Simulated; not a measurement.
# PdF3K, PBE +U with spin-orbit coupling: a self-consistent calculation at fixed positions

Program: an electronic-structure code (development build), plane waves with its own PAW datasets. The cell is a known structure type with other elements put in, at an estimated volume. It was generated, and needn't be a real material.

## Input

Lengths are in Å, energies in eV and positions fractional. Keys for the starting density, mixing and convergence are left out.

```yaml
crystal:
  lattice:
    - [4.37257985, 0.0, 0.0]
    - [0.0, 4.37257985, 0.0]
    - [0.0, 0.0, 4.37257985]
  atoms:
    - { symbol: Pd, position: [0.0, 0.0, 0.0] }
    - { symbol: F, position: [0.5, 0.0, 0.0] }
    - { symbol: F, position: [0.0, 0.5, 0.0] }
    - { symbol: F, position: [0.0, 0.0, 0.5] }
    - { symbol: K, position: [0.5, 0.5, 0.5] }
kpoints:
  mp_grid: { grid: [4, 4, 4], shift: [0.0, 0.0, 0.0] }
magnetization:
  noncollinear: true
  spin_orbit: true
scf:
  occupations: { method: fermi_dirac, width: 0.091 }
hamiltonian:
  pseudopotentials: { kind: paw_fr }
  xc: pbe
  hubbard:
    projectors: all-electron-ortho-atomic
    sites: [{ species: Pd, l: d, u_eff: 1.55 }]
basis:
  ecutwfc: 420
```

## Result

- Free energy: -10937.9398 eV per cell, -2187.5880 eV per atom (its zero depends on the PAW datasets)
- Energy extrapolated to zero smearing: -10937.8965 eV per cell
- Valence electrons: 48
- k-points at the start of the run: 10
- Spin: spinor wavefunctions, with every site's spin moment under 0.01 μB

Electrons near each atom are the smooth valence density's integral over a sphere (radii in Å: Pd 1.40, F 0.96, K 1.40). The spheres may overlap, only waves up to 11 Å⁻¹ are summed, and the values aren't ionic charges.

| Atom | Electrons |
|---|---|
| Pd 1 | 17.00 |
| F 2 | 6.64 |
| F 3 | 6.64 |
| F 4 | 6.64 |
| K 5 | 7.77 |

Eigenvalues of the Hubbard occupation matrices (spin and orbital together):

- Pd 1 4d: 0.66 0.66 0.66 0.66 0.99 0.99 0.99 0.99 0.99 0.99

Long-wave Fourier components of the smooth valence density, as its integral over the cell times exp(-iG·r), in electrons:

| h k l | d, Å | Re | Im |
|---|---|---|---|
| 0 0 1 | 4.373 | 14.1 | 0.00 |
| 0 1 0 | 4.373 | 14.1 | 0.00 |
| 1 0 0 | 4.373 | 14.1 | 0.00 |
| 0 1 1 | 3.092 | 11.4 | 0.00 |
| 0 1 -1 | 3.092 | 11.4 | 0.00 |
| 1 0 1 | 3.092 | 11.4 | 0.00 |
| 1 0 -1 | 3.092 | 11.4 | 0.00 |
| 1 1 0 | 3.092 | 11.4 | 0.00 |
| 1 -1 0 | 3.092 | 11.4 | 0.00 |
| 1 1 1 | 2.525 | -8.99 | 0.00 |
| 1 1 -1 | 2.525 | -8.99 | 0.00 |
| 1 -1 1 | 2.525 | -8.99 | 0.00 |
| 1 -1 -1 | 2.525 | -8.99 | 0.00 |
| 0 0 2 | 2.186 | 24.9 | 0.00 |

A later search on this cell and these settings reached a state 14 meV per atom lower, so the state above isn't the ground state.
